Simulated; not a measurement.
# Tl4Pd2Sr2, a composed functional: a self-consistent calculation at fixed positions

Program: an electronic-structure code (development build), plane waves with its own PAW datasets. The cell is a known structure type with other elements put in, then strained and with its atoms displaced. It was generated, and needn't be a real material.

## Input

Lengths are in Å, energies in eV and positions fractional. Keys for the starting density, mixing and convergence are left out.

```yaml
crystal:
  lattice:
    - [4.441375, -0.096242, -0.077692]
    - [2.338507, -5.581739, -0.175329]
    - [0.1408, -0.202046, -8.258061]
  atoms:
    - { symbol: Tl, position: [0.113173, 0.68188, 0.389135] }
    - { symbol: Tl, position: [0.87411, 0.313596, 0.956626] }
    - { symbol: Tl, position: [0.8964, 0.262932, 0.566229] }
    - { symbol: Tl, position: [0.159726, 0.699071, 0.070935] }
    - { symbol: Pd, position: [0.244154, 0.498191, 0.774266] }
    - { symbol: Pd, position: [0.796099, 0.540116, 0.246247] }
    - { symbol: Sr, position: [0.445566, 0.193691, 0.248717] }
    - { symbol: Sr, position: [0.568846, 0.896831, 0.745298] }
kpoints:
  mp_grid: { grid: [5, 3, 3], shift: [0.0, 0.0, 0.0] }
magnetization:
  spin_polarized: false
scf:
  occupations: { method: fermi_dirac }
  lower_state_search: "off"
hamiltonian:
  pseudopotentials: { kind: paw }
  xc: { exchange: { b88: 0.34, rpbe: 0.66 }, correlation: pbesol }
basis:
  ecutwfc: 420
```

## Result

- Free energy: -67045.3072 eV per cell, -8380.6634 eV per atom (its zero depends on the PAW datasets)
- Energy extrapolated to zero smearing: -67045.2521 eV per cell
- Valence electrons: 108
- k-points at the start of the run: 23
- Spin: not polarised

Electrons near each atom are the smooth valence density's integral over a sphere (radii in Å: Tl 1.40, Pd 1.40, Sr 1.40). The spheres may overlap, only waves up to 11 Å⁻¹ are summed, and the values aren't ionic charges.

| Atom | Electrons |
|---|---|
| Tl 1 | 11.64 |
| Tl 2 | 11.42 |
| Tl 3 | 11.34 |
| Tl 4 | 11.55 |
| Pd 5 | 17.28 |
| Pd 6 | 17.69 |
| Sr 7 | 8.17 |
| Sr 8 | 8.05 |

Long-wave Fourier components of the smooth valence density, as its integral over the cell times exp(-iG·r), in electrons:

| h k l | d, Å | Re | Im |
|---|---|---|---|
| 0 0 1 | 8.247 | 4.94 | -4.90 |
| 0 1 0 | 5.525 | -35.1 | 0.55 |
| 0 1 1 | 4.696 | 4.04 | 7.06 |
| 0 1 -1 | 4.492 | -14.5 | -3.60 |
| 1 1 0 | 4.178 | -1.39 | 5.26 |
| 0 0 2 | 4.124 | -19.1 | 3.00 |
| 1 0 0 | 4.059 | 18.4 | -1.71 |
| 1 1 1 | 3.803 | -4.43 | 3.86 |
| 1 0 1 | 3.660 | 10.7 | -7.73 |
| 1 1 -1 | 3.655 | 8.11 | -2.78 |
| 1 0 -1 | 3.624 | -12.6 | 1.94 |
| 0 1 2 | 3.383 | 10.5 | -12.6 |
| 0 1 -2 | 3.231 | 16.0 | -0.71 |
| 1 1 2 | 3.010 | 14.8 | -11.1 |

This state isn't known to be the ground state.
